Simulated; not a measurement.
# LuKS2, r2SCAN50: a self-consistent calculation at fixed positions

Program: an electronic-structure code (development build), plane waves with its own PAW datasets. The cell matches entry 2105802 of the Crystallography Open Database, at 1.030 times its volume per atom.

## Input

Lengths are in Å, energies in eV and positions fractional. Keys for the starting density, mixing and convergence are left out.

```yaml
crystal:
  lattice:
    - [3.988164, 0.0, 0.0]
    - [-1.994082, 3.453857, 0.0]
    - [-1.994082, 1.151286, 7.362632]
  atoms:
    - { symbol: Lu, position: [0.5, 0.5, 0.5] }
    - { symbol: K, position: [0.0, 0.0, 0.0] }
    - { symbol: S, position: [0.23369, 0.76631, 0.70107] }
    - { symbol: S, position: [0.76631, 0.23369, 0.29893] }
kpoints:
  mp_grid: { grid: [3, 3, 2], shift: [0, 0, 0] }
magnetization:
  spin_polarized: false
scf:
  occupations: { method: fermi_dirac }
hamiltonian:
  pseudopotentials: { kind: paw }
  xc: r2scan50
basis:
  ecutwfc: 500
```

## Result

The hybrid ran on the mesh above. Its free energy and density were then corrected to a 5×5×3 mesh, by adding the change that an r2SCAN run showed between the two meshes.

- Free energy: -18096.6475 eV per cell, -4524.1619 eV per atom (its zero depends on the PAW datasets)
- Valence electrons: 46
- k-points at the start of the run: 8
- Spin: not polarised

Electrons near each atom are the smooth valence density's integral over a sphere (radii in Å: Lu 1.40, K 1.40, S 1.32). The spheres may overlap, only waves up to 11 Å⁻¹ are summed, and the values aren't ionic charges.

| Atom | Electrons |
|---|---|
| Lu 1 | 22.69 |
| K 2 | 7.85 |
| S 3 | 5.45 |
| S 4 | 5.45 |

Long-wave Fourier components of the smooth valence density, as its integral over the cell times exp(-iG·r), in electrons:

| h k l | d, Å | Re | Im |
|---|---|---|---|
| 0 0 1 | 7.363 | -18.4 | 0.00 |
| 0 0 2 | 3.681 | 18.9 | 0.00 |
| 0 1 0 | 3.412 | -12.0 | 0.00 |
| 1 0 0 | 3.412 | -12.0 | 0.00 |
| 1 -1 -1 | 3.412 | -12.0 | 0.00 |
| 0 1 1 | 3.296 | 17.3 | 0.00 |
| 1 -1 0 | 3.296 | 17.3 | 0.00 |
| 1 0 -1 | 3.296 | 17.3 | 0.00 |
| 0 1 -1 | 2.928 | 26.6 | 0.00 |
| 1 0 1 | 2.928 | 26.6 | 0.00 |
| 1 -1 -2 | 2.928 | 26.6 | 0.00 |
| 0 1 2 | 2.721 | -9.38 | 0.00 |
| 1 0 -2 | 2.721 | -9.38 | 0.00 |
| 1 -1 1 | 2.721 | -9.38 | 0.00 |

This state isn't known to be the ground state.
